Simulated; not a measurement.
# C2ONH7, revPBE0: a self-consistent calculation at fixed positions

Program: an electronic-structure code (development build), plane waves with its own PAW datasets. The system is an isolated atom, molecule or cluster in a periodic box.

## Input

Lengths are in Å, energies in eV and positions fractional. Keys for the starting density, mixing and convergence are left out.

```yaml
crystal:
  lattice:
    - [13.64073, 0.0, 0.0]
    - [0.0, 14.038989, 0.0]
    - [0.0, 0.0, 14.826239]
  atoms:
    - { symbol: C, position: [0.463515601, 0.53700339, 0.537921] }
    - { symbol: O, position: [0.485113962, 0.614205915, 0.597912512] }
    - { symbol: "N", position: [0.544218895, 0.525828614, 0.475301876] }
    - { symbol: C, position: [0.514009331, 0.445041104, 0.41421451] }
    - { symbol: H, position: [0.397057857, 0.552842613, 0.503170996] }
    - { symbol: H, position: [0.456177244, 0.475002413, 0.57575354] }
    - { symbol: H, position: [0.542177934, 0.592026786, 0.634690978] }
    - { symbol: H, position: [0.602942143, 0.502915661, 0.509336798] }
    - { symbol: H, position: [0.570631975, 0.433877827, 0.365309022] }
    - { symbol: H, position: [0.444036201, 0.462119454, 0.38457655] }
    - { symbol: H, position: [0.50616352, 0.385794085, 0.455683318] }
kpoints:
  mp_grid: { grid: [1, 1, 1], shift: [0, 0, 0] }
magnetization:
  spin_polarized: false
scf:
  occupations: { method: fermi_dirac, width: 0.019 }
hamiltonian:
  pseudopotentials: { kind: paw }
  xc: revpbe0
basis:
  ecutwfc: 420
```

## Result

- Free energy: -1568.7690 eV per cell, -142.6154 eV per atom (its zero depends on the PAW datasets)
- Valence electrons: 26
- k-points at the start of the run: 1
- Spin: not polarised

Electrons near each atom are the smooth valence density's integral over a sphere (radii in Å: C 1.06, O 0.95, N 1.02, H 0.66). The spheres may overlap, only waves up to 11 Å⁻¹ are summed, and the values aren't ionic charges.

| Atom | Electrons |
|---|---|
| C 1 | 4.96 |
| O 2 | 5.95 |
| N 3 | 5.50 |
| C 4 | 4.73 |
| H 5 | 0.93 |
| H 6 | 0.98 |
| H 7 | 0.98 |
| H 8 | 1.02 |
| H 9 | 0.91 |
| H 10 | 0.90 |
| H 11 | 0.96 |

Long-wave Fourier components of the smooth valence density, as its integral over the cell times exp(-iG·r), in electrons:

| h k l | d, Å | Re | Im |
|---|---|---|---|
| 0 0 1 | 14.826 | -22.7 | 1.15 |
| 0 1 0 | 14.039 | -22.9 | 3.91 |
| 1 0 0 | 13.641 | -24.5 | 0.30 |
| 0 1 1 | 10.194 | 16.2 | -3.74 |
| 0 1 -1 | 10.194 | 24.1 | -2.93 |
| 1 0 1 | 10.038 | 22.4 | -1.48 |
| 1 0 -1 | 10.038 | 20.3 | 0.90 |
| 1 1 0 | 9.783 | 22.2 | -4.13 |
| 1 -1 0 | 9.783 | 21.0 | 3.37 |
| 1 1 1 | 8.166 | -16.5 | 4.10 |
| 1 1 -1 | 8.166 | -22.3 | 2.98 |
| 1 -1 1 | 8.166 | -23.2 | -2.45 |
| 1 -1 -1 | 8.166 | -13.8 | -3.17 |
| 0 0 2 | 7.413 | 14.4 | -1.80 |

This state isn't known to be the ground state.
